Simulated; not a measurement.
# Si4Pb4La2, PBE: a self-consistent calculation at fixed positions

Program: an electronic-structure code (development build), plane waves with its own PAW datasets. The cell is a known structure type with other elements put in, at an estimated volume. It was generated, and needn't be a real material.

## Input

Lengths are in Å, energies in eV and positions fractional. Keys for the starting density, mixing and convergence are left out.

```yaml
crystal:
  lattice:
    - [0.0, 4.53466, 0.0]
    - [4.633814, 0.0, 0.0]
    - [2.316907, 2.26733, -11.507415]
  atoms:
    - { symbol: Si, position: [0.606, 0.356, 0.288] }
    - { symbol: Si, position: [0.394, 0.644, 0.712] }
    - { symbol: Pb, position: [0.9629, 0.7129, 0.5742] }
    - { symbol: Pb, position: [0.0371, 0.2871, 0.4258] }
    - { symbol: Pb, position: [0.4619, 0.2119, 0.5762] }
    - { symbol: Pb, position: [0.5381, 0.7881, 0.4238] }
    - { symbol: La, position: [0.165, 0.915, 0.17] }
    - { symbol: La, position: [0.835, 0.085, 0.83] }
    - { symbol: Si, position: [0.716, 0.466, 0.068] }
    - { symbol: Si, position: [0.284, 0.534, 0.932] }
kpoints:
  mp_grid: { grid: [4, 4, 2], shift: [0.0, 0.5, 0.5] }
magnetization:
  spin_polarized: false
scf:
  occupations: { method: cold, width: 0.0217 }
  lower_state_search: "off"
hamiltonian:
  pseudopotentials: { kind: paw }
  xc: pbe
basis:
  ecutwfc: 420
```

## Result

- Free energy: -62665.0116 eV per cell, -6266.5012 eV per atom (its zero depends on the PAW datasets)
- Energy extrapolated to zero smearing: -62665.0113 eV per cell
- Valence electrons: 94
- k-points at the start of the run: 16
- Spin: not polarised

Electrons near each atom are the smooth valence density's integral over a sphere (radii in Å: Si 1.40, Pb 1.40, La 1.40). The spheres may overlap, only waves up to 11 Å⁻¹ are summed, and the values aren't ionic charges.

| Atom | Electrons |
|---|---|
| Si 1 | 3.30 |
| Si 2 | 3.30 |
| Pb 3 | 12.37 |
| Pb 4 | 12.37 |
| Pb 5 | 12.37 |
| Pb 6 | 12.37 |
| La 7 | 8.12 |
| La 8 | 8.12 |
| Si 9 | 3.06 |
| Si 10 | 3.06 |

Long-wave Fourier components of the smooth valence density, as its integral over the cell times exp(-iG·r), in electrons:

| h k l | d, Å | Re | Im |
|---|---|---|---|
| 0 0 1 | 11.507 | -32.6 | 0.00 |
| 0 0 2 | 5.754 | 17.1 | 0.00 |
| 0 1 0 | 4.543 | 4.21 | 0.00 |
| 0 1 1 | 4.543 | 4.22 | 0.00 |
| 1 0 0 | 4.449 | 2.16 | 0.00 |
| 1 0 1 | 4.449 | -2.15 | 0.00 |
| 0 1 2 | 3.966 | -0.14 | 0.00 |
| 0 1 -1 | 3.966 | -0.14 | 0.00 |
| 1 0 2 | 3.904 | -7.31 | 0.00 |
| 1 0 -1 | 3.904 | 7.29 | 0.00 |
| 0 0 3 | 3.836 | -13.5 | 0.00 |
| 0 1 3 | 3.266 | -8.52 | 0.00 |
| 0 1 -2 | 3.266 | -8.51 | 0.00 |
| 1 0 3 | 3.230 | -4.76 | 0.00 |

This state isn't known to be the ground state.
